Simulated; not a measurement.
# LuNi, r2SCAN: a self-consistent calculation at fixed positions

Program: an electronic-structure code (development build), plane waves with its own PAW datasets. The cell is a known structure type with other elements put in, then strained and with its atoms displaced. It was generated, and needn't be a real material.

## Input

Lengths are in Å, energies in eV and positions fractional. Keys for the starting density, mixing and convergence are left out.

```yaml
crystal:
  lattice:
    - [3.476511, -0.04332, -0.063155]
    - [-0.04332, 3.286503, -0.007685]
    - [-0.063155, -0.007685, 3.479096]
  atoms:
    - { symbol: Lu, position: [0.506112, 0.525697, 0.50308] }
    - { symbol: Ni, position: [0.98912, 0.977596, 0.958814] }
kpoints:
  mp_grid: { grid: [5, 6, 5], shift: [0.0, 0.5, 0.5] }
magnetization:
  spin_polarized: false
scf:
  occupations: { method: fermi_dirac }
  lower_state_search: "off"
hamiltonian:
  pseudopotentials: { kind: paw }
  xc: r2scan
basis:
  ecutwfc: 500
```

## Result

- Free energy: -20589.5978 eV per cell, -10294.7989 eV per atom (its zero depends on the PAW datasets)
- Energy extrapolated to zero smearing: -20589.5682 eV per cell
- Valence electrons: 43
- k-points at the start of the run: 75
- Spin: not polarised

Electrons near each atom are the smooth valence density's integral over a sphere (radii in Å: Lu 1.40, Ni 1.38). The spheres may overlap, only waves up to 11 Å⁻¹ are summed, and the values aren't ionic charges.

| Atom | Electrons |
|---|---|
| Lu 1 | 22.86 |
| Ni 2 | 17.49 |

Long-wave Fourier components of the smooth valence density, as its integral over the cell times exp(-iG·r), in electrons:

| h k l | d, Å | Re | Im |
|---|---|---|---|
| 0 0 1 | 3.477 | -4.47 | 4.12 |
| 1 0 0 | 3.474 | -3.99 | 1.72 |
| 0 1 0 | 3.286 | -3.68 | 4.93 |
| 1 0 -1 | 2.504 | 27.3 | -2.62 |
| 1 -1 0 | 2.418 | 26.8 | 0.95 |
| 1 0 1 | 2.414 | 26.2 | 3.02 |
| 0 1 -1 | 2.394 | 26.5 | -3.50 |
| 0 1 1 | 2.382 | 25.4 | 2.02 |
| 1 1 0 | 2.357 | 25.8 | -0.41 |
| 1 -1 -1 | 2.006 | -2.67 | -5.20 |
| 1 1 -1 | 1.977 | -1.96 | 1.73 |
| 1 -1 1 | 1.966 | -2.24 | 0.62 |
| 1 1 1 | 1.926 | -2.84 | 7.18 |
| 0 0 2 | 1.739 | 18.7 | 4.18 |

This state isn't known to be the ground state.
